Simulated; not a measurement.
# Cs4N12, PBE: a self-consistent calculation at fixed positions

Program: an electronic-structure code (development build), plane waves with its own PAW datasets. The cell is a known structure type with other elements put in, at an estimated volume. It was generated, and needn't be a real material.

## Input

Lengths are in Å, energies in eV and positions fractional. Keys for the starting density, mixing and convergence are left out.

```yaml
crystal:
  lattice:
    - [4.974658, 0.0, 0.0]
    - [0.0, 7.341508, 0.0]
    - [0.0, 0.0, 8.103439]
  atoms:
    - { symbol: Cs, position: [0.25, 0.46639, 0.82872] }
    - { symbol: Cs, position: [0.25, 0.03361, 0.32872] }
    - { symbol: Cs, position: [0.75, 0.53361, 0.17128] }
    - { symbol: Cs, position: [0.75, 0.96639, 0.67128] }
    - { symbol: "N", position: [0.25, 0.35763, 0.16272] }
    - { symbol: "N", position: [0.25, 0.14237, 0.66272] }
    - { symbol: "N", position: [0.75, 0.64237, 0.83728] }
    - { symbol: "N", position: [0.75, 0.85763, 0.33728] }
    - { symbol: "N", position: [0.25, 0.54967, 0.37731] }
    - { symbol: "N", position: [0.25, 0.95033, 0.87731] }
    - { symbol: "N", position: [0.75, 0.45033, 0.62269] }
    - { symbol: "N", position: [0.75, 0.04967, 0.12269] }
    - { symbol: "N", position: [0.25, 0.73692, 0.57225] }
    - { symbol: "N", position: [0.25, 0.76308, 0.07225] }
    - { symbol: "N", position: [0.75, 0.26308, 0.42775] }
    - { symbol: "N", position: [0.75, 0.23692, 0.92775] }
kpoints:
  mp_grid: { grid: [4, 3, 3], shift: [0.0, 0.0, 0.0] }
magnetization:
  spin_polarized: false
scf:
  occupations: { method: fermi_dirac }
  lower_state_search: "off"
hamiltonian:
  pseudopotentials: { kind: paw }
  xc: pbe
basis:
  ecutwfc: 420
```

## Result

- Free energy: -27236.1647 eV per cell, -1702.2603 eV per atom (its zero depends on the PAW datasets)
- Energy extrapolated to zero smearing: -27235.6833 eV per cell
- Valence electrons: 96
- k-points at the start of the run: 12
- Spin: not polarised

Electrons near each atom are the smooth valence density's integral over a sphere (radii in Å: Cs 1.40, N 1.02). The spheres may overlap, only waves up to 11 Å⁻¹ are summed, and the values aren't ionic charges.

| Atom | Electrons |
|---|---|
| Cs 1 | 6.71 |
| Cs 2 | 6.71 |
| Cs 3 | 6.71 |
| Cs 4 | 6.71 |
| N 5 | 4.21 |
| N 6 | 4.21 |
| N 7 | 4.21 |
| N 8 | 4.21 |
| N 9 | 4.11 |
| N 10 | 4.11 |
| N 11 | 4.11 |
| N 12 | 4.11 |
| N 13 | 4.15 |
| N 14 | 4.15 |
| N 15 | 4.15 |
| N 16 | 4.15 |

Long-wave Fourier components of the smooth valence density, as its integral over the cell times exp(-iG·r), in electrons:

| h k l | d, Å | Re | Im |
|---|---|---|---|
| 0 1 1 | 5.441 | -4.04 | 0.00 |
| 0 1 -1 | 5.441 | -4.04 | 0.00 |
| 1 1 0 | 4.118 | 4.14 | 0.00 |
| 1 -1 0 | 4.118 | -4.14 | 0.00 |
| 0 0 2 | 4.052 | -7.50 | 0.00 |
| 1 1 1 | 3.671 | 2.80 | 0.00 |
| 1 1 -1 | 3.671 | -2.80 | 0.00 |
| 1 -1 1 | 3.671 | 2.80 | 0.00 |
| 1 -1 -1 | 3.671 | -2.80 | 0.00 |
| 0 2 0 | 3.671 | 9.32 | 0.00 |
| 0 1 2 | 3.547 | -0.40 | 0.00 |
| 0 1 -2 | 3.547 | 0.40 | 0.00 |
| 0 2 1 | 3.344 | 1.90 | 0.00 |
| 0 2 -1 | 3.344 | -1.90 | 0.00 |

This state isn't known to be the ground state.
